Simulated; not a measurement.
# Pd3Na2, PBE: a self-consistent calculation at fixed positions

Program: an electronic-structure code (development build), plane waves with its own PAW datasets. The cell is a crystal's, with a point defect. It was generated, and needn't be a real material.

## Input

Lengths are in Å, energies in eV and positions fractional. Keys for the starting density, mixing and convergence are left out.

```yaml
crystal:
  lattice:
    - [0.046648, 3.752182, 3.809202]
    - [3.522429, 0.149587, 3.706263]
    - [3.674652, 3.801467, -0.002636]
  atoms:
    - { symbol: Pd, position: [0.533924, 0.433245, 0.459258] }
    - { symbol: Pd, position: [0.059844, 0.549839, 0.437513] }
    - { symbol: Pd, position: [0.527286, 0.531087, 0.930874] }
    - { symbol: Na, position: [0.062919, 0.149894, 0.091095] }
    - { symbol: Na, position: [0.873766, 0.870105, 0.860992] }
kpoints:
  mp_grid: { grid: [4, 5, 4], shift: [0.5, 0.0, 0.5] }
magnetization:
  spin_polarized: false
scf:
  occupations: { method: fermi_dirac }
  lower_state_search: "off"
hamiltonian:
  pseudopotentials: { kind: paw }
  xc: pbe
basis:
  ecutwfc: 420
```

## Result

- Free energy: -23890.2006 eV per cell, -4778.0401 eV per atom (its zero depends on the PAW datasets)
- Energy extrapolated to zero smearing: -23890.1460 eV per cell
- Valence electrons: 72
- k-points at the start of the run: 40
- Spin: not polarised

Electrons near each atom are the smooth valence density's integral over a sphere (radii in Å: Pd 1.40, Na 1.40). The spheres may overlap, only waves up to 11 Å⁻¹ are summed, and the values aren't ionic charges.

| Atom | Electrons |
|---|---|
| Pd 1 | 17.35 |
| Pd 2 | 17.36 |
| Pd 3 | 17.27 |
| Na 4 | 8.50 |
| Na 5 | 8.39 |

Long-wave Fourier components of the smooth valence density, as its integral over the cell times exp(-iG·r), in electrons:

| h k l | d, Å | Re | Im |
|---|---|---|---|
| 0 0 1 | 4.326 | -3.09 | -1.44 |
| 1 1 1 | 4.318 | 6.88 | -12.2 |
| 1 0 0 | 4.241 | -2.69 | 2.69 |
| 0 1 0 | 4.088 | -30.7 | 0.75 |
| 1 1 0 | 3.757 | 16.8 | 6.71 |
| 1 0 1 | 3.697 | -9.53 | -1.86 |
| 0 1 1 | 3.570 | 10.1 | 6.08 |
| 2 1 1 | 2.673 | -2.46 | -8.46 |
| 1 1 2 | 2.642 | -4.46 | 5.70 |
| 1 0 -1 | 2.627 | 5.66 | 9.09 |
| 0 1 -1 | 2.599 | 21.5 | -1.56 |
| 1 2 1 | 2.550 | -23.7 | 12.0 |
| 1 -1 0 | 2.500 | 19.2 | -1.92 |
| 2 1 0 | 2.276 | -26.0 | 10.6 |

This state isn't known to be the ground state.
